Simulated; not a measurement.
# In2Br2, HSE06: a self-consistent calculation at fixed positions

Program: an electronic-structure code (development build), plane waves with its own PAW datasets. The cell is a known structure type with other elements put in, at an estimated volume. It was generated, and needn't be a real material.

## Input

Lengths are in Å, energies in eV and positions fractional. Keys for the starting density, mixing and convergence are left out.

```yaml
crystal:
  lattice:
    - [4.454113, 0.0, 0.0]
    - [2.227057, -5.982577, 0.0]
    - [0.0, 0.0, -4.604146]
  atoms:
    - { symbol: In, position: [0.398, 0.204, 0.75] }
    - { symbol: In, position: [0.602, 0.796, 0.25] }
    - { symbol: Br, position: [0.145, 0.71, 0.75] }
    - { symbol: Br, position: [0.855, 0.29, 0.25] }
kpoints:
  mp_grid: { grid: [3, 2, 3], shift: [0, 0, 0] }
magnetization:
  spin_polarized: false
scf:
  occupations: { method: fermi_dirac }
hamiltonian:
  pseudopotentials: { kind: paw }
  xc: hse06
basis:
  ecutwfc: 420
```

## Result

The hybrid ran on the mesh above. Its free energy and density were then corrected to a 4×3×4 mesh, by adding the change that a PBE run showed between the two meshes.

- Free energy: -16776.1843 eV per cell, -4194.0461 eV per atom (its zero depends on the PAW datasets)
- Valence electrons: 40
- k-points at the start of the run: 8
- Spin: not polarised

Electrons near each atom are the smooth valence density's integral over a sphere (radii in Å: In 1.40, Br 1.40). The spheres may overlap, only waves up to 11 Å⁻¹ are summed, and the values aren't ionic charges.

| Atom | Electrons |
|---|---|
| In 1 | 11.24 |
| In 2 | 11.24 |
| Br 3 | 6.07 |
| Br 4 | 6.07 |

Long-wave Fourier components of the smooth valence density, as its integral over the cell times exp(-iG·r), in electrons:

| h k l | d, Å | Re | Im |
|---|---|---|---|
| 0 1 0 | 5.983 | 3.50 | 0.00 |
| 1 0 0 | 4.174 | -9.68 | 0.00 |
| 1 1 0 | 4.174 | -9.68 | 0.00 |
| 0 1 1 | 3.649 | 9.15 | 0.00 |
| 0 1 -1 | 3.649 | -9.15 | 0.00 |
| 1 0 1 | 3.092 | 14.0 | 0.00 |
| 1 0 -1 | 3.092 | -14.0 | 0.00 |
| 1 1 1 | 3.092 | -14.0 | 0.00 |
| 1 1 -1 | 3.092 | 14.0 | 0.00 |
| 0 2 0 | 2.991 | -17.4 | 0.00 |
| 1 2 0 | 2.971 | -0.13 | 0.00 |
| 1 -1 0 | 2.971 | -0.13 | 0.00 |
| 0 2 1 | 2.508 | 8.84 | 0.00 |
| 0 2 -1 | 2.508 | -8.84 | 0.00 |

This state isn't known to be the ground state.
